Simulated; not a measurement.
# Pb4Mg4Ba2, PBE with spin-orbit coupling: a self-consistent calculation at fixed positions

Program: an electronic-structure code (development build), plane waves with its own PAW datasets. The cell is strained, with displaced atoms. It was generated, and needn't be a real material.

## Input

Lengths are in Å, energies in eV and positions fractional. Keys for the starting density, mixing and convergence are left out.

```yaml
crystal:
  lattice:
    - [4.904221, -0.056954, -0.040035]
    - [-0.056954, 4.982446, -0.016556]
    - [-0.096964, -0.040099, 12.327495]
  atoms:
    - { symbol: Pb, position: [0.998199, 0.494082, 0.856758] }
    - { symbol: Pb, position: [0.528862, 0.0119, 0.133218] }
    - { symbol: Mg, position: [0.016578, 0.014837, 0.004071] }
    - { symbol: Mg, position: [0.482226, 0.506182, 0.008976] }
    - { symbol: Mg, position: [0.975007, 0.511948, 0.632422] }
    - { symbol: Mg, position: [0.494637, 0.981811, 0.382518] }
    - { symbol: Ba, position: [0.986861, 0.495128, 0.243462] }
    - { symbol: Ba, position: [0.549022, 0.016651, 0.7565] }
    - { symbol: Pb, position: [0.010149, 0.009891, 0.502837] }
    - { symbol: Pb, position: [0.513834, 0.496125, 0.494782] }
kpoints:
  mp_grid: { grid: [4, 4, 2], shift: [0.5, 0.0, 0.5] }
magnetization:
  noncollinear: true
  spin_orbit: true
scf:
  occupations: { method: gaussian, width: 0.0286 }
hamiltonian:
  pseudopotentials: { kind: paw_fr }
  xc: pbe
basis:
  ecutwfc: 420
```

## Result

- Free energy: -67387.9474 eV per cell, -6738.7947 eV per atom (its zero depends on the PAW datasets)
- Energy extrapolated to zero smearing: -67387.9467 eV per cell
- Valence electrons: 116
- k-points at the start of the run: 16
- Spin: spinor wavefunctions, with every site's spin moment under 0.01 μB

Electrons near each atom are the smooth valence density's integral over a sphere (radii in Å: Pb 1.40, Mg 1.40, Ba 1.40). The spheres may overlap, only waves up to 11 Å⁻¹ are summed, and the values aren't ionic charges.

| Atom | Electrons |
|---|---|
| Pb 1 | 12.22 |
| Pb 2 | 12.23 |
| Mg 3 | 8.86 |
| Mg 4 | 8.86 |
| Mg 5 | 8.98 |
| Mg 6 | 8.98 |
| Ba 7 | 7.35 |
| Ba 8 | 7.35 |
| Pb 9 | 12.17 |
| Pb 10 | 12.18 |

Long-wave Fourier components of the smooth valence density, as its integral over the cell times exp(-iG·r), in electrons:

| h k l | d, Å | Re | Im |
|---|---|---|---|
| 0 0 1 | 12.326 | -3.06 | 0.21 |
| 0 0 2 | 6.163 | 22.8 | -1.34 |
| 0 1 0 | 4.981 | -0.12 | -1.90 |
| 1 0 0 | 4.903 | 0.36 | 4.01 |
| 0 1 -1 | 4.630 | -0.39 | 13.7 |
| 0 1 1 | 4.607 | 0.29 | -16.6 |
| 1 0 -1 | 4.581 | 1.41 | -18.1 |
| 1 0 1 | 4.531 | -0.93 | 15.5 |
| 0 0 3 | 4.109 | -10.7 | -5.60 |
| 0 1 -2 | 3.887 | 3.34 | 2.43 |
| 1 0 -2 | 3.867 | -5.57 | -5.44 |
| 0 1 2 | 3.861 | 2.02 | -3.12 |
| 1 0 2 | 3.807 | 0.00 | -2.08 |
| 1 -1 0 | 3.535 | -8.52 | 0.75 |

This state isn't known to be the ground state.
